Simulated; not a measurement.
# GeP, a composed functional: a self-consistent calculation at fixed positions

Program: an electronic-structure code (development build), plane waves with its own PAW datasets. The cell is a known structure type with other elements put in, at an estimated volume. It was generated, and needn't be a real material.

## Input

Lengths are in Å, energies in eV and positions fractional. Keys for the starting density, mixing and convergence are left out.

```yaml
crystal:
  lattice:
    - [0.0, 3.610958, 0.0]
    - [3.610958, 0.0, 0.0]
    - [1.805479, 1.805479, -2.810251]
  atoms:
    - { symbol: Ge, position: [0.0, 0.0, 0.0] }
    - { symbol: P, position: [0.428, 0.428, 0.144] }
kpoints:
  mp_grid: { grid: [4, 4, 4], shift: [0, 0, 0] }
magnetization:
  spin_polarized: false
scf:
  occupations: { method: fermi_dirac, width: 0.027 }
hamiltonian:
  pseudopotentials: { kind: paw }
  xc:
    exchange: hjs_pbesol
    correlation: pbesol
    exx: { coeff: 0.348, omega: 0.165 }
basis:
  ecutwfc: 420
```

## Result

The hybrid ran on the mesh above. Its free energy and density were then corrected to a 6×6×6 mesh, by adding the change that a PBEsol run showed between the two meshes.

- Free energy: -5018.1074 eV per cell, -2509.0537 eV per atom (its zero depends on the PAW datasets)
- Valence electrons: 19
- k-points at the start of the run: 13
- Spin: not polarised

Electrons near each atom are the smooth valence density's integral over a sphere (radii in Å: Ge 1.40, P 1.39). The spheres may overlap, only waves up to 11 Å⁻¹ are summed, and the values aren't ionic charges.

| Atom | Electrons |
|---|---|
| Ge 1 | 12.86 |
| P 2 | 4.59 |

Long-wave Fourier components of the smooth valence density, as its integral over the cell times exp(-iG·r), in electrons:

| h k l | d, Å | Re | Im |
|---|---|---|---|
| 0 1 0 | 3.038 | 8.06 | -0.80 |
| 0 1 1 | 3.038 | 8.06 | 0.80 |
| 1 0 0 | 3.038 | 8.06 | -0.80 |
| 1 0 1 | 3.038 | 8.06 | 0.80 |
| 0 0 1 | 2.810 | 10.2 | -1.20 |
| 1 1 1 | 2.553 | 9.83 | 0.00 |
| 1 -1 0 | 2.553 | 9.83 | 0.00 |
| 1 1 0 | 1.890 | 7.03 | 0.10 |
| 1 1 2 | 1.890 | 7.03 | -0.10 |
| 1 -1 1 | 1.890 | 7.03 | -0.10 |
| 1 -1 -1 | 1.890 | 7.03 | 0.10 |
| 0 2 1 | 1.806 | 6.72 | 0.00 |
| 2 0 1 | 1.806 | 6.72 | 0.00 |
| 0 1 2 | 1.663 | 6.21 | -0.16 |

This state isn't known to be the ground state.
